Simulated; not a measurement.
# NiC2N2S2, r2SCAN: a self-consistent calculation at fixed positions

Program: an electronic-structure code (development build), plane waves with its own PAW datasets. The cell is a known structure type with other elements put in, at an estimated volume. It was generated, and needn't be a real material.

## Input

Lengths are in Å, energies in eV and positions fractional. Keys for the starting density, mixing and convergence are left out.

```yaml
crystal:
  lattice:
    - [0.0, 3.73805278, 0.0]
    - [5.30939378, -1.86902689, 0.0]
    - [1.59866152, 0.0, -5.95048616]
  atoms:
    - { symbol: Ni, position: [0.0, 0.0, 0.0] }
    - { symbol: C, position: [0.75861, 0.51722, 0.778] }
    - { symbol: C, position: [0.24139, 0.48278, 0.222] }
    - { symbol: "N", position: [0.85963, 0.71926, 0.82342] }
    - { symbol: "N", position: [0.14037, 0.28074, 0.17658] }
    - { symbol: S, position: [0.6103, 0.2206, 0.7332] }
    - { symbol: S, position: [0.3897, 0.7794, 0.2668] }
kpoints:
  mp_grid: { grid: [5, 4, 3], shift: [0.5, 0.0, 0.0] }
magnetization:
  spin_polarized: true
scf:
  occupations: { method: fermi_dirac }
hamiltonian:
  pseudopotentials: { kind: paw }
  xc: r2scan
basis:
  ecutwfc: 500
```

## Result

- Free energy: -8928.9357 eV per cell, -1275.5622 eV per atom (its zero depends on the PAW datasets)
- Energy extrapolated to zero smearing: -8928.9356 eV per cell
- Valence electrons: 48
- k-points at the start of the run: 31
- Spin: collinear
- Total spin moment of the cell: about 2.0 μB

Electrons near each atom are the smooth valence density's integral over a sphere (radii in Å: Ni 1.38, C 1.06, N 1.02, S 1.32). The spheres may overlap, only waves up to 11 Å⁻¹ are summed, and the values aren't ionic charges. The spin moments are the program's own, from other spheres that don't overlap.

| Atom | Electrons | Spin moment, μB |
|---|---|---|
| Ni 1 | 17.27 | 1.52 |
| C 2 | 4.77 | -0.01 |
| C 3 | 4.77 | -0.01 |
| N 4 | 5.32 | 0.05 |
| N 5 | 5.32 | 0.05 |
| S 6 | 5.62 | 0.06 |
| S 7 | 5.62 | 0.06 |

Long-wave Fourier components of the smooth valence density, as its integral over the cell times exp(-iG·r), in electrons:

| h k l | d, Å | Re | Im |
|---|---|---|---|
| 0 0 1 | 5.950 | 20.6 | 0.00 |
| 0 1 0 | 5.128 | 9.63 | 0.00 |
| 0 1 1 | 4.505 | 13.6 | 0.00 |
| 1 0 0 | 3.512 | 14.5 | 0.00 |
| 1 -1 0 | 3.512 | 14.5 | 0.00 |
| 0 1 -1 | 3.465 | 13.5 | 0.00 |
| 1 0 1 | 3.150 | 3.30 | 0.00 |
| 1 -1 -1 | 3.150 | 3.30 | 0.00 |
| 0 0 2 | 2.975 | 0.48 | 0.00 |
| 0 1 2 | 2.924 | 10.9 | 0.00 |
| 1 0 -1 | 2.913 | 27.3 | 0.00 |
| 1 -1 1 | 2.913 | 27.3 | 0.00 |
| 0 2 1 | 2.614 | 15.6 | 0.00 |
| 0 2 0 | 2.564 | 6.77 | 0.00 |

This state isn't known to be the ground state.
